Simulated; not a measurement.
# Ag2Si2Ca, r2SCAN: a self-consistent calculation at fixed positions

Program: an electronic-structure code (development build), plane waves with its own PAW datasets. The cell is a known structure type with other elements put in, then strained and with its atoms displaced. It was generated, and needn't be a real material.

## Input

Lengths are in Å, energies in eV and positions fractional. Keys for the starting density, mixing and convergence are left out.

```yaml
crystal:
  lattice:
    - [-0.088981, 4.109905, -0.036511]
    - [4.186241, -0.088981, -0.098702]
    - [2.173204, 2.056543, -5.593586]
  atoms:
    - { symbol: Ag, position: [0.75326, 0.230889, 0.504293] }
    - { symbol: Ag, position: [0.22373, 0.713348, 0.537928] }
    - { symbol: Si, position: [0.385361, 0.3467, 0.234026] }
    - { symbol: Si, position: [0.61215, 0.640727, 0.753698] }
    - { symbol: Ca, position: [0.017359, 0.909831, 0.991479] }
kpoints:
  mp_grid: { grid: [5, 5, 3], shift: [0.0, 0.0, 0.0] }
magnetization:
  spin_polarized: false
scf:
  occupations: { method: fermi_dirac }
  lower_state_search: "off"
hamiltonian:
  pseudopotentials: { kind: paw }
  xc: r2scan
basis:
  ecutwfc: 500
```

## Result

- Free energy: -18308.1493 eV per cell, -3661.6299 eV per atom (its zero depends on the PAW datasets)
- Energy extrapolated to zero smearing: -18308.1244 eV per cell
- Valence electrons: 56
- k-points at the start of the run: 38
- Spin: not polarised

Electrons near each atom are the smooth valence density's integral over a sphere (radii in Å: Ag 1.40, Si 1.40, Ca 1.40). The spheres may overlap, only waves up to 11 Å⁻¹ are summed, and the values aren't ionic charges.

| Atom | Electrons |
|---|---|
| Ag 1 | 18.37 |
| Ag 2 | 18.38 |
| Si 3 | 3.30 |
| Si 4 | 3.63 |
| Ca 5 | 8.45 |

Long-wave Fourier components of the smooth valence density, as its integral over the cell times exp(-iG·r), in electrons:

| h k l | d, Å | Re | Im |
|---|---|---|---|
| 0 0 1 | 5.521 | -24.4 | 4.83 |
| 0 1 1 | 3.971 | 0.77 | 3.70 |
| 1 0 1 | 3.873 | 4.47 | -0.52 |
| 0 1 0 | 3.850 | 1.80 | 3.27 |
| 1 0 0 | 3.826 | 6.54 | -0.55 |
| 1 -1 0 | 2.995 | -18.7 | -0.93 |
| 1 1 1 | 2.868 | -17.8 | -0.04 |
| 0 1 2 | 2.829 | 8.76 | 3.07 |
| 1 0 2 | 2.767 | 3.50 | 0.63 |
| 0 0 2 | 2.760 | 25.8 | -5.64 |
| 1 0 -1 | 2.716 | 1.40 | -1.80 |
| 0 1 -1 | 2.700 | 9.07 | 3.62 |
| 1 -1 -1 | 2.655 | 26.7 | -2.68 |
| 1 -1 1 | 2.611 | 25.6 | -8.12 |

This state isn't known to be the ground state.
